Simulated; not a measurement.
# V2N2, PBE +U: a self-consistent calculation at fixed positions

Program: an electronic-structure code (development build), plane waves with its own PAW datasets. The cell is a known structure type with other elements put in, at an estimated volume. It was generated, and needn't be a real material.

## Input

Lengths are in Å, energies in eV and positions fractional. Keys for the starting density, mixing and convergence are left out.

```yaml
crystal:
  lattice:
    - [2.26329975, 2.26329975, 0.0]
    - [-2.26329975, 2.26329975, 0.0]
    - [0.0, 0.0, 4.5265995]
  atoms:
    - { symbol: V, position: [0.0, 0.0, 0.0], spin: 2.0 }
    - { symbol: V, position: [0.5, 0.5, 0.5], spin: 2.0 }
    - { symbol: "N", position: [0.5, 0.0, 0.25] }
    - { symbol: "N", position: [0.0, 0.5, 0.75] }
kpoints:
  mp_grid: { grid: [6, 6, 4], shift: [0.5, 0.5, 0.5] }
magnetization:
  spin_polarized: true
scf:
  occupations: { method: fermi_dirac }
hamiltonian:
  pseudopotentials: { kind: paw }
  xc: pbe
  hubbard:
    projectors: all-electron-ortho-atomic
    sites: [{ species: V, l: d, u_eff: 3.12 }]
basis:
  ecutwfc: 420
```

## Result

- Free energy: -6590.5868 eV per cell, -1647.6467 eV per atom (its zero depends on the PAW datasets)
- Energy extrapolated to zero smearing: -6590.5775 eV per cell
- Valence electrons: 36
- k-points at the start of the run: 12
- Spin: collinear
- Total spin moment of the cell: about 4.0 μB

Electrons near each atom are the smooth valence density's integral over a sphere (radii in Å: V 1.40, N 1.02). The spheres may overlap, only waves up to 11 Å⁻¹ are summed, and the values aren't ionic charges. The spin moments are the program's own, from other spheres that don't overlap.

| Atom | Electrons | Spin moment, μB |
|---|---|---|
| V 1 | 12.88 | 1.60 |
| V 2 | 12.88 | 1.60 |
| N 3 | 5.07 | -0.24 |
| N 4 | 5.07 | -0.24 |

Long-wave Fourier components of the smooth valence density, as its integral over the cell times exp(-iG·r), in electrons:

| h k l | d, Å | Re | Im |
|---|---|---|---|
| 0 1 1 | 2.613 | 15.0 | -6.24 |
| 0 1 -1 | 2.613 | 15.0 | 6.24 |
| 1 0 1 | 2.613 | 15.0 | 6.24 |
| 1 0 -1 | 2.613 | 15.0 | -6.24 |
| 0 0 2 | 2.263 | 8.15 | 0.00 |
| 1 1 0 | 2.263 | 8.15 | 0.00 |
| 1 -1 0 | 2.263 | 8.15 | 0.00 |
| 0 2 0 | 1.600 | 10.9 | 0.00 |
| 1 1 2 | 1.600 | 10.9 | 0.00 |
| 1 1 -2 | 1.600 | 10.9 | 0.00 |
| 1 -1 2 | 1.600 | 10.9 | 0.00 |
| 1 -1 -2 | 1.600 | 10.9 | 0.00 |
| 2 0 0 | 1.600 | 10.9 | 0.00 |
| 0 1 3 | 1.365 | 6.22 | 1.45 |

This state isn't known to be the ground state.
